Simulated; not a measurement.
# Cu4Sc, a composed functional: a self-consistent calculation at fixed positions

Program: an electronic-structure code (development build), plane waves with its own PAW datasets. The cell is a known structure type with other elements put in, at an estimated volume. It was generated, and needn't be a real material.

## Input

Lengths are in Å, energies in eV and positions fractional. Keys for the starting density, mixing and convergence are left out.

```yaml
crystal:
  lattice:
    - [0.0, 0.0, 3.66223]
    - [2.958696, -2.958696, 1.831115]
    - [2.958696, 2.958696, -1.831115]
  atoms:
    - { symbol: Cu, position: [0.4, 0.8, 0.6] }
    - { symbol: Cu, position: [0.2, 0.4, 0.8] }
    - { symbol: Cu, position: [0.6, 0.2, 0.4] }
    - { symbol: Cu, position: [0.8, 0.6, 0.2] }
    - { symbol: Sc, position: [0.0, 0.0, 0.0] }
kpoints:
  mp_grid: { grid: [4, 3, 3], shift: [0, 0, 0] }
magnetization:
  spin_polarized: false
scf:
  occupations: { method: gaussian, width: 0.2967 }
hamiltonian:
  pseudopotentials: { kind: paw }
  xc:
    exchange: pbe
    correlation: pbe
    exx: [{ coeff: 0.382, omega: 0.464 }, { coeff: 0.115 }]
basis:
  ecutwfc: 420
```

## Result

The hybrid ran on the mesh above. Its free energy and density were then corrected to a 6×4×4 mesh, by adding the change that a PBE run showed between the two meshes.

- Free energy: -28631.7687 eV per cell, -5726.3537 eV per atom (its zero depends on the PAW datasets)
- Valence electrons: 87
- k-points at the start of the run: 19
- Spin: not polarised

Electrons near each atom are the smooth valence density's integral over a sphere (radii in Å: Cu 1.40, Sc 1.40). The spheres may overlap, only waves up to 11 Å⁻¹ are summed, and the values aren't ionic charges.

| Atom | Electrons |
|---|---|
| Cu 1 | 18.80 |
| Cu 2 | 18.80 |
| Cu 3 | 18.80 |
| Cu 4 | 18.80 |
| Sc 5 | 9.81 |

Long-wave Fourier components of the smooth valence density, as the integral over the cell of the density times exp(-iG·r), in electrons:

| h k l | d, Å | Re | Im |
|---|---|---|---|
| 0 0 1 | 4.184 | -8.50 | 0.00 |
| 0 1 0 | 4.184 | -8.50 | 0.00 |
| 1 0 0 | 3.114 | -8.49 | 0.00 |
| 1 0 -1 | 3.114 | -8.49 | 0.00 |
| 1 1 0 | 3.114 | -8.49 | 0.00 |
| 1 1 -1 | 3.114 | -8.49 | 0.00 |
| 0 1 1 | 2.959 | -8.43 | 0.00 |
| 0 1 -1 | 2.959 | -8.43 | 0.00 |
| 1 0 1 | 2.145 | 52.5 | 0.00 |
| 1 0 -2 | 2.145 | -7.56 | 0.00 |
| 1 1 1 | 2.145 | -7.57 | 0.00 |
| 1 1 -2 | 2.145 | 52.6 | 0.00 |
| 1 2 0 | 2.145 | 52.6 | 0.00 |
| 1 2 -1 | 2.145 | -7.57 | 0.00 |

This state isn't known to be the ground state.
